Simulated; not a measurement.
# Li4O8H2, r2SCAN: a self-consistent calculation at fixed positions

Program: an electronic-structure code (development build), plane waves with its own PAW datasets. The cell is a known structure type with other elements put in, at an estimated volume. It was generated, and needn't be a real material.

## Input

Lengths are in Å, energies in eV and positions fractional. Keys for the starting density, mixing and convergence are left out.

```yaml
crystal:
  lattice:
    - [4.685355, 2.86031, 0.0]
    - [4.685355, -2.86031, 0.0]
    - [0.048569, 0.0, -4.797999]
  atoms:
    - { symbol: Li, position: [0.652, 0.946, 0.754] }
    - { symbol: Li, position: [0.054, 0.348, 0.746] }
    - { symbol: Li, position: [0.348, 0.054, 0.246] }
    - { symbol: Li, position: [0.946, 0.652, 0.254] }
    - { symbol: O, position: [0.2683, 0.9843, 0.8779] }
    - { symbol: O, position: [0.0157, 0.7317, 0.6221] }
    - { symbol: O, position: [0.7317, 0.0157, 0.1221] }
    - { symbol: O, position: [0.9843, 0.2683, 0.3779] }
    - { symbol: H, position: [0.32837, 0.67163, 0.75] }
    - { symbol: H, position: [0.67163, 0.32837, 0.25] }
    - { symbol: O, position: [0.4929, 0.2925, 0.5585] }
    - { symbol: O, position: [0.7075, 0.5071, 0.9415] }
    - { symbol: O, position: [0.5071, 0.7075, 0.4415] }
    - { symbol: O, position: [0.2925, 0.4929, 0.0585] }
kpoints:
  mp_grid: { grid: [4, 4, 4], shift: [0.5, 0.5, 0.0] }
magnetization:
  spin_polarized: false
scf:
  occupations: { method: fermi_dirac }
  lower_state_search: "off"
hamiltonian:
  pseudopotentials: { kind: paw }
  xc: r2scan
basis:
  ecutwfc: 500
```

## Result

- Free energy: -5374.5793 eV per cell, -383.8985 eV per atom (its zero depends on the PAW datasets)
- Energy extrapolated to zero smearing: -5374.2173 eV per cell
- Valence electrons: 62
- k-points at the start of the run: 22
- Spin: not polarised

Electrons near each atom are the smooth valence density's integral over a sphere (radii in Å: Li 1.40, O 0.95, H 0.66). The spheres may overlap, only waves up to 11 Å⁻¹ are summed, and the values aren't ionic charges.

| Atom | Electrons |
|---|---|
| Li 1 | 3.70 |
| Li 2 | 3.70 |
| Li 3 | 3.70 |
| Li 4 | 3.70 |
| O 5 | 5.34 |
| O 6 | 5.34 |
| O 7 | 5.34 |
| O 8 | 5.34 |
| H 9 | 0.34 |
| H 10 | 0.34 |
| O 11 | 5.24 |
| O 12 | 5.24 |
| O 13 | 5.24 |
| O 14 | 5.24 |

Long-wave Fourier components of the smooth valence density, as its integral over the cell times exp(-iG·r), in electrons:

| h k l | d, Å | Re | Im |
|---|---|---|---|
| 0 1 0 | 4.883 | -2.88 | 0.00 |
| 1 0 0 | 4.883 | -2.88 | 0.00 |
| 1 1 0 | 4.685 | -1.79 | 0.00 |
| 0 1 1 | 3.431 | -1.61 | 0.00 |
| 1 0 1 | 3.431 | 1.61 | 0.00 |
| 0 1 -1 | 3.413 | 4.31 | 0.00 |
| 1 0 -1 | 3.413 | -4.31 | 0.00 |
| 1 -1 0 | 2.860 | -0.96 | 0.00 |
| 1 2 0 | 2.741 | -5.49 | 0.00 |
| 2 1 0 | 2.741 | -5.49 | 0.00 |
| 1 -1 1 | 2.457 | 8.17 | 0.00 |
| 1 -1 -1 | 2.457 | -8.17 | 0.00 |
| 0 2 0 | 2.441 | 2.06 | 0.00 |
| 2 0 0 | 2.441 | 2.06 | 0.00 |

This state isn't known to be the ground state.
